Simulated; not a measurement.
# Nd2C4Ag2N4, r2SCAN: a self-consistent calculation at fixed positions

Program: an electronic-structure code (development build), plane waves with its own PAW datasets. The cell is a known structure type with other elements put in, then strained and with its atoms displaced. It was generated, and needn't be a real material.

## Input

Lengths are in Å, energies in eV and positions fractional. Keys for the starting density, mixing and convergence are left out.

```yaml
crystal:
  lattice:
    - [0.021767, 3.940087, -0.047951]
    - [3.413267, -1.950765, -0.0096]
    - [0.823699, 0.227688, -17.560059]
  atoms:
    - { symbol: Nd, position: [0.956092, 0.99439, 0.258103] }
    - { symbol: Nd, position: [0.05358, 0.010519, 0.754673] }
    - { symbol: C, position: [0.803081, 0.378905, 0.890689] }
    - { symbol: C, position: [0.410614, 0.617762, 0.612099] }
    - { symbol: C, position: [0.194971, 0.615346, 0.107008] }
    - { symbol: C, position: [0.575109, 0.362686, 0.393841] }
    - { symbol: Ag, position: [0.495004, 0.508295, 0.504041] }
    - { symbol: Ag, position: [0.994799, 0.499623, 0.998515] }
    - { symbol: "N", position: [0.705549, 0.329888, 0.828915] }
    - { symbol: "N", position: [0.405676, 0.71257, 0.672078] }
    - { symbol: "N", position: [0.284687, 0.666217, 0.173739] }
    - { symbol: "N", position: [0.615887, 0.311786, 0.331911] }
kpoints:
  mp_grid: { grid: [5, 5, 1], shift: [0.5, 0.5, 0.0] }
magnetization:
  spin_polarized: false
scf:
  occupations: { method: fermi_dirac, width: 0.1062 }
  lower_state_search: standard
hamiltonian:
  pseudopotentials: { kind: paw }
  xc: r2scan
basis:
  ecutwfc: 500
```

## Result

- Free energy: -32437.9927 eV per cell, -2703.1661 eV per atom (its zero depends on the PAW datasets)
- Energy extrapolated to zero smearing: -32437.5956 eV per cell
- Valence electrons: 102
- k-points at the start of the run: 13
- Spin: not polarised

Electrons near each atom are the smooth valence density's integral over a sphere (radii in Å: Nd 1.40, C 1.06, Ag 1.40, N 1.02). The spheres may overlap, only waves up to 11 Å⁻¹ are summed, and the values aren't ionic charges.

| Atom | Electrons |
|---|---|
| Nd 1 | 11.52 |
| Nd 2 | 11.54 |
| C 3 | 4.65 |
| C 4 | 4.74 |
| C 5 | 4.33 |
| C 6 | 4.69 |
| Ag 7 | 18.18 |
| Ag 8 | 18.18 |
| N 9 | 5.47 |
| N 10 | 5.48 |
| N 11 | 5.26 |
| N 12 | 5.51 |

Long-wave Fourier components of the smooth valence density, as its integral over the cell times exp(-iG·r), in electrons:

| h k l | d, Å | Re | Im |
|---|---|---|---|
| 0 0 1 | 17.547 | -0.38 | 0.84 |
| 0 0 2 | 8.774 | 3.67 | 1.60 |
| 0 0 3 | 5.849 | 0.86 | 1.30 |
| 0 0 4 | 4.387 | 31.9 | -3.48 |
| 0 0 5 | 3.509 | -0.34 | 2.02 |
| 1 0 0 | 3.428 | 4.03 | -0.25 |
| 0 1 0 | 3.419 | -25.5 | 0.25 |
| 1 -1 0 | 3.399 | 3.50 | 0.39 |
| 1 0 1 | 3.396 | 34.7 | -0.24 |
| 0 1 1 | 3.392 | -0.84 | -0.79 |
| 1 -1 -1 | 3.341 | -33.4 | -1.78 |
| 1 0 -1 | 3.333 | 32.7 | 1.45 |
| 1 -1 1 | 3.333 | -32.3 | -1.35 |
| 0 1 -1 | 3.321 | -1.09 | -0.55 |

This state isn't known to be the ground state.
